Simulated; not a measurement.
# O4H4Ca2, a composed functional: a self-consistent calculation at fixed positions

Program: an electronic-structure code (development build), plane waves with its own PAW datasets. The cell is strained, with displaced atoms. It was generated, and needn't be a real material.

## Input

Lengths are in Å, energies in eV and positions fractional. Keys for the starting density, mixing and convergence are left out.

```yaml
crystal:
  lattice:
    - [5.274356, 3.129412, 0.02162]
    - [-1.73343, 3.086649, -0.012368]
    - [0.023254, -0.006116, 4.846997]
  atoms:
    - { symbol: O, position: [0.165844, 0.500325, 0.746978] }
    - { symbol: O, position: [0.654892, 0.993175, 0.785085] }
    - { symbol: O, position: [0.332942, 0.009458, 0.230181] }
    - { symbol: O, position: [0.829445, 0.501208, 0.232211] }
    - { symbol: H, position: [0.163776, 0.497647, 0.580805] }
    - { symbol: H, position: [0.666289, 0.015497, 0.565584] }
    - { symbol: H, position: [0.328012, 0.009129, 0.424608] }
    - { symbol: H, position: [0.830735, 0.514699, 0.433797] }
    - { symbol: Ca, position: [0.995667, 0.997135, 0.002645] }
    - { symbol: Ca, position: [0.496236, 0.498851, 0.992107] }
kpoints:
  mp_grid: { grid: [3, 5, 4], shift: [0.5, 0.0, 0.5] }
magnetization:
  spin_polarized: false
scf:
  occupations: { method: fermi_dirac }
  lower_state_search: "off"
hamiltonian:
  pseudopotentials: { kind: paw }
  xc: { exchange: r2scan, correlation: pbesol }
basis:
  ecutwfc: 500
```

## Result

- Free energy: -6003.0213 eV per cell, -600.3021 eV per atom (its zero depends on the PAW datasets)
- Energy extrapolated to zero smearing: -6003.0213 eV per cell
- Valence electrons: 48
- k-points at the start of the run: 30
- Spin: not polarised

Electrons near each atom are the smooth valence density's integral over a sphere (radii in Å: O 0.95, H 0.66, Ca 1.40). The spheres may overlap, only waves up to 11 Å⁻¹ are summed, and the values aren't ionic charges.

| Atom | Electrons |
|---|---|
| O 1 | 6.07 |
| O 2 | 5.83 |
| O 3 | 5.93 |
| O 4 | 5.89 |
| H 5 | 1.60 |
| H 6 | 0.83 |
| H 7 | 1.13 |
| H 8 | 1.03 |
| Ca 9 | 8.58 |
| Ca 10 | 8.66 |

Long-wave Fourier components of the smooth valence density, as its integral over the cell times exp(-iG·r), in electrons:

| h k l | d, Å | Re | Im |
|---|---|---|---|
| 1 0 0 | 6.131 | -0.44 | -0.16 |
| 0 0 1 | 4.847 | 15.1 | 0.21 |
| 1 0 1 | 3.816 | -0.33 | 0.47 |
| 1 0 -1 | 3.789 | -1.16 | 1.48 |
| 0 1 0 | 3.539 | -0.07 | -0.01 |
| 1 1 0 | 3.097 | 0.48 | 0.29 |
| 2 0 0 | 3.066 | 1.53 | 0.07 |
| 1 -1 0 | 3.034 | 1.38 | -0.20 |
| 0 1 -1 | 2.868 | 1.53 | 0.69 |
| 0 1 1 | 2.849 | 0.72 | -0.49 |
| 1 1 -1 | 2.613 | 24.5 | 0.25 |
| 1 1 1 | 2.607 | -4.80 | 0.11 |
| 2 0 1 | 2.599 | 25.1 | 1.56 |
| 1 -1 1 | 2.583 | -5.14 | -0.34 |

This state isn't known to be the ground state.
